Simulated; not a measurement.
# Ge2Al2Tm3, r2SCAN: a self-consistent calculation at fixed positions

Program: an electronic-structure code (development build), plane waves with its own PAW datasets. The cell is a known structure type with other elements put in, at an estimated volume. It was generated, and needn't be a real material.

## Input

Lengths are in Å, energies in eV and positions fractional. Keys for the starting density, mixing and convergence are left out.

```yaml
crystal:
  lattice:
    - [0.0, 0.0, 4.643336]
    - [3.916762, 0.0, 0.0]
    - [1.958381, 9.137988, -2.321668]
  atoms:
    - { symbol: Ge, position: [0.361, 0.639, 0.722] }
    - { symbol: Ge, position: [0.639, 0.361, 0.278] }
    - { symbol: Al, position: [0.434, 0.066, 0.868] }
    - { symbol: Al, position: [0.566, 0.934, 0.132] }
    - { symbol: Tm, position: [0.0, 0.5, 0.0] }
    - { symbol: Tm, position: [0.185, 0.815, 0.37] }
    - { symbol: Tm, position: [0.815, 0.185, 0.63] }
kpoints:
  mp_grid: { grid: [4, 5, 2], shift: [0.5, 0.0, 0.0] }
magnetization:
  spin_polarized: false
scf:
  occupations: { method: cold, width: 0.2989 }
  lower_state_search: "off"
hamiltonian:
  pseudopotentials: { kind: paw }
  xc: r2scan
basis:
  ecutwfc: 500
```

## Result

- Free energy: -48456.0666 eV per cell, -6922.2952 eV per atom (its zero depends on the PAW datasets)
- Energy extrapolated to zero smearing: -48456.0908 eV per cell
- Valence electrons: 103
- k-points at the start of the run: 20
- Spin: not polarised

Electrons near each atom are the smooth valence density's integral over a sphere (radii in Å: Ge 1.40, Al 1.40, Tm 1.40). The spheres may overlap, only waves up to 11 Å⁻¹ are summed, and the values aren't ionic charges.

| Atom | Electrons |
|---|---|
| Ge 1 | 13.18 |
| Ge 2 | 13.18 |
| Al 3 | 2.40 |
| Al 4 | 2.40 |
| Tm 5 | 20.75 |
| Tm 6 | 20.80 |
| Tm 7 | 20.80 |

Long-wave Fourier components of the smooth valence density, as its integral over the cell times exp(-iG·r), in electrons:

| h k l | d, Å | Re | Im |
|---|---|---|---|
| 0 0 1 | 9.138 | -9.22 | 0.00 |
| 0 0 2 | 4.569 | -5.84 | 0.00 |
| 1 0 0 | 4.500 | 16.1 | 0.00 |
| 1 0 -1 | 4.500 | 16.1 | 0.00 |
| 0 1 0 | 3.830 | -15.6 | 0.00 |
| 0 1 1 | 3.830 | -15.6 | 0.00 |
| 1 0 1 | 3.693 | 2.79 | 0.00 |
| 1 0 -2 | 3.693 | 2.79 | 0.00 |
| 0 1 2 | 3.295 | -29.3 | 0.00 |
| 0 1 -1 | 3.295 | -29.3 | 0.00 |
| 0 0 3 | 3.046 | 49.7 | 0.00 |
| 1 1 0 | 2.994 | 34.3 | 0.00 |
| 1 -1 -1 | 2.994 | 34.3 | 0.00 |
| 1 0 2 | 2.872 | 49.6 | 0.00 |

This state isn't known to be the ground state.
